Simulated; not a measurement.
# Ag4S6Si2, a composed functional: a self-consistent calculation at fixed positions

Program: an electronic-structure code (development build), plane waves with its own PAW datasets. The cell is a crystal's, with a point defect. It was generated, and needn't be a real material.

## Input

Lengths are in Å, energies in eV and positions fractional. Keys for the starting density, mixing and convergence are left out.

```yaml
crystal:
  lattice:
    - [5.498134, -0.117449, 0.059955]
    - [-2.850781, 4.788958, -0.199915]
    - [0.095903, -0.313884, 8.824983]
  atoms:
    - { symbol: Ag, position: [0.348126, 0.671834, 0.059083] }
    - { symbol: S, position: [0.649824, 0.315804, 0.559548] }
    - { symbol: Ag, position: [0.349217, 0.656122, 0.447215] }
    - { symbol: Ag, position: [0.667117, 0.319477, 0.911895] }
    - { symbol: S, position: [0.166681, 0.319709, 0.258603] }
    - { symbol: S, position: [0.868012, 0.211597, 0.744805] }
    - { symbol: Ag, position: [0.709544, 0.82217, 0.251213] }
    - { symbol: S, position: [0.805572, 0.629077, 0.736575] }
    - { symbol: S, position: [0.164242, 0.829641, 0.254981] }
    - { symbol: S, position: [0.324087, 0.189454, 0.750462] }
    - { symbol: Si, position: [0.973985, 0.996622, 0.004064] }
    - { symbol: Si, position: [0.96239, 0.950914, 0.481897] }
kpoints:
  mp_grid: { grid: [4, 4, 2], shift: [0.5, 0.0, 0.5] }
magnetization:
  spin_polarized: false
scf:
  occupations: { method: fermi_dirac }
  lower_state_search: "off"
hamiltonian:
  pseudopotentials: { kind: paw }
  xc: { exchange: rpbe, correlation: pbe }
basis:
  ecutwfc: 420
```

## Result

- Free energy: -37091.9190 eV per cell, -3090.9932 eV per atom (its zero depends on the PAW datasets)
- Energy extrapolated to zero smearing: -37091.8172 eV per cell
- Valence electrons: 120
- k-points at the start of the run: 16
- Spin: not polarised

Electrons near each atom are the smooth valence density's integral over a sphere (radii in Å: Ag 1.40, S 1.32, Si 1.40). The spheres may overlap, only waves up to 11 Å⁻¹ are summed, and the values aren't ionic charges.

| Atom | Electrons |
|---|---|
| Ag 1 | 18.21 |
| S 2 | 5.49 |
| Ag 3 | 18.27 |
| Ag 4 | 18.72 |
| S 5 | 5.47 |
| S 6 | 5.61 |
| Ag 7 | 18.54 |
| S 8 | 5.62 |
| S 9 | 5.43 |
| S 10 | 5.49 |
| Si 11 | 2.96 |
| Si 12 | 3.10 |

Long-wave Fourier components of the smooth valence density, as the integral over the cell of the density times exp(-iG·r), in electrons:

| h k l | d, Å | Re | Im |
|---|---|---|---|
| 0 0 1 | 8.807 | 8.79 | -14.0 |
| 1 -1 0 | 4.836 | -4.50 | 19.5 |
| 0 1 0 | 4.718 | -13.2 | 18.9 |
| 1 0 0 | 4.664 | -21.5 | 3.55 |
| 0 0 2 | 4.403 | 1.83 | 10.6 |
| 1 -1 1 | 4.338 | 23.3 | -18.9 |
| 0 1 -1 | 4.287 | -38.3 | -2.51 |
| 1 0 -1 | 4.153 | 7.08 | 4.78 |
| 1 -1 -1 | 4.147 | -36.9 | 3.25 |
| 1 0 1 | 4.090 | -15.6 | 11.0 |
| 0 1 1 | 4.042 | 32.6 | -14.2 |
| 1 -1 2 | 3.346 | -14.1 | 1.55 |
| 0 1 -2 | 3.339 | -27.6 | 6.15 |
| 1 0 -2 | 3.232 | -6.23 | -14.9 |

This state isn't known to be the ground state.
